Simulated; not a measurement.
# B4P2Fe10, PBE: a self-consistent calculation at fixed positions

Program: an electronic-structure code (development build), plane waves with its own PAW datasets. The cell is strained, with displaced atoms. It was generated, and needn't be a real material.

## Input

Lengths are in Å, energies in eV and positions fractional. Keys for the starting density, mixing and convergence are left out.

```yaml
crystal:
  lattice:
    - [0.08252, 5.19732, -0.108058]
    - [5.426859, 0.08252, 0.053926]
    - [2.703872, 2.741749, -5.149359]
  atoms:
    - { symbol: B, position: [0.86408, 0.393221, 0.012318] }
    - { symbol: B, position: [0.314752, 0.087292, 0.03818] }
    - { symbol: B, position: [0.135076, 0.666047, 0.933678] }
    - { symbol: B, position: [0.651721, 0.840916, 0.009531] }
    - { symbol: P, position: [0.253649, 0.257969, 0.49707] }
    - { symbol: P, position: [0.76851, 0.76264, 0.47925] }
    - { symbol: Fe, position: [0.975123, 0.995366, 0.023001] }
    - { symbol: Fe, position: [0.504912, 0.477229, 0.943417] }
    - { symbol: Fe, position: [0.772344, 0.310477, 0.721627] }
    - { symbol: Fe, position: [0.310997, 0.452966, 0.721915] }
    - { symbol: Fe, position: [0.50516, 0.949991, 0.770028] }
    - { symbol: Fe, position: [0.001689, 0.834913, 0.711153] }
    - { symbol: Fe, position: [0.760461, 0.558015, 0.253701] }
    - { symbol: Fe, position: [0.165937, 0.666135, 0.308588] }
    - { symbol: Fe, position: [0.986486, 0.16061, 0.305296] }
    - { symbol: Fe, position: [0.555791, 0.981334, 0.25725] }
kpoints:
  mp_grid: { grid: [4, 4, 4], shift: [0.5, 0.5, 0.5] }
magnetization:
  spin_polarized: false
scf:
  occupations: { method: fermi_dirac }
  lower_state_search: "off"
hamiltonian:
  pseudopotentials: { kind: paw }
  xc: pbe
basis:
  ecutwfc: 420
```

## Result

- Free energy: -46938.7721 eV per cell, -2933.6733 eV per atom (its zero depends on the PAW datasets)
- Energy extrapolated to zero smearing: -46938.4195 eV per cell
- Valence electrons: 182
- k-points at the start of the run: 32
- Spin: not polarised

Electrons near each atom are the smooth valence density's integral over a sphere (radii in Å: B 1.15, P 1.39, Fe 1.40). The spheres may overlap, only waves up to 11 Å⁻¹ are summed, and the values aren't ionic charges.

| Atom | Electrons |
|---|---|
| B 1 | 3.29 |
| B 2 | 3.52 |
| B 3 | 3.73 |
| B 4 | 3.68 |
| P 5 | 5.24 |
| P 6 | 6.31 |
| Fe 7 | 17.59 |
| Fe 8 | 17.06 |
| Fe 9 | 16.82 |
| Fe 10 | 16.73 |
| Fe 11 | 16.78 |
| Fe 12 | 16.89 |
| Fe 13 | 17.05 |
| Fe 14 | 16.71 |
| Fe 15 | 16.72 |
| Fe 16 | 16.96 |

Long-wave Fourier components of the smooth valence density, as its integral over the cell times exp(-iG·r), in electrons:

| h k l | d, Å | Re | Im |
|---|---|---|---|
| 0 0 1 | 5.118 | 11.7 | 3.23 |
| 0 1 0 | 4.835 | 3.58 | 5.90 |
| 0 1 1 | 4.752 | 11.5 | -7.25 |
| 1 0 1 | 4.709 | -1.90 | -11.2 |
| 1 0 0 | 4.556 | 6.34 | 11.2 |
| 1 1 1 | 3.812 | -5.43 | 11.7 |
| 1 -1 0 | 3.693 | 3.15 | 3.66 |
| 1 1 2 | 3.080 | 20.2 | 1.05 |
| 1 -1 1 | 3.058 | 21.4 | 2.46 |
| 1 1 0 | 3.034 | 19.6 | 8.50 |
| 1 -1 -1 | 2.935 | 12.9 | -7.62 |
| 0 1 -1 | 2.916 | -3.09 | 5.23 |
| 1 0 2 | 2.907 | 8.49 | -14.1 |
| 0 1 2 | 2.861 | -2.09 | -10.4 |

This state isn't known to be the ground state.
